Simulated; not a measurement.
# PbZn3O, PBE with spin-orbit coupling: a self-consistent calculation at fixed positions

Program: an electronic-structure code (development build), plane waves with its own PAW datasets. The cell is a known structure type with other elements put in, at an estimated volume. It was generated, and needn't be a real material.

## Input

Lengths are in Å, energies in eV and positions fractional. Keys for the starting density, mixing and convergence are left out.

```yaml
crystal:
  lattice:
    - [4.393878, 0.0, 0.0]
    - [0.0, 4.393878, 0.0]
    - [0.0, 0.0, 4.393878]
  atoms:
    - { symbol: Pb, position: [0.0, 0.0, 0.0] }
    - { symbol: Zn, position: [0.5, 0.0, 0.0] }
    - { symbol: Zn, position: [0.0, 0.5, 0.0] }
    - { symbol: Zn, position: [0.0, 0.0, 0.5] }
    - { symbol: O, position: [0.5, 0.5, 0.5] }
kpoints:
  mp_grid: { grid: [4, 4, 4], shift: [0.5, 0.5, 0.5] }
magnetization:
  noncollinear: true
  spin_orbit: true
scf:
  occupations: { method: fermi_dirac, width: 0.0668 }
hamiltonian:
  pseudopotentials: { kind: paw_fr }
  xc: pbe
basis:
  ecutwfc: 420
```

## Result

- Free energy: -22458.6775 eV per cell, -4491.7355 eV per atom (its zero depends on the PAW datasets)
- Energy extrapolated to zero smearing: -22458.6775 eV per cell
- Valence electrons: 56
- k-points at the start of the run: 4
- Spin: spinor wavefunctions, with every site's spin moment under 0.01 μB

Electrons near each atom are the smooth valence density's integral over a sphere (radii in Å: Pb 1.40, Zn 1.40, O 0.95). The spheres may overlap, only waves up to 11 Å⁻¹ are summed, and the values aren't ionic charges.

| Atom | Electrons |
|---|---|
| Pb 1 | 13.43 |
| Zn 2 | 11.87 |
| Zn 3 | 11.87 |
| Zn 4 | 11.87 |
| O 5 | 5.37 |

Long-wave Fourier components of the smooth valence density, as its integral over the cell times exp(-iG·r), in electrons:

| h k l | d, Å | Re | Im |
|---|---|---|---|
| 0 0 1 | 4.394 | 14.6 | 0.00 |
| 0 1 0 | 4.394 | 14.6 | 0.00 |
| 1 0 0 | 4.394 | 14.6 | 0.00 |
| 0 1 1 | 3.107 | 3.94 | 0.00 |
| 0 1 -1 | 3.107 | 3.94 | 0.00 |
| 1 0 1 | 3.107 | 3.94 | 0.00 |
| 1 0 -1 | 3.107 | 3.94 | 0.00 |
| 1 1 0 | 3.107 | 3.94 | 0.00 |
| 1 -1 0 | 3.107 | 3.94 | 0.00 |
| 1 1 1 | 2.537 | -20.5 | 0.00 |
| 1 1 -1 | 2.537 | -20.5 | 0.00 |
| 1 -1 1 | 2.537 | -20.5 | 0.00 |
| 1 -1 -1 | 2.537 | -20.5 | 0.00 |
| 0 0 2 | 2.197 | 28.8 | 0.00 |

This state isn't known to be the ground state.
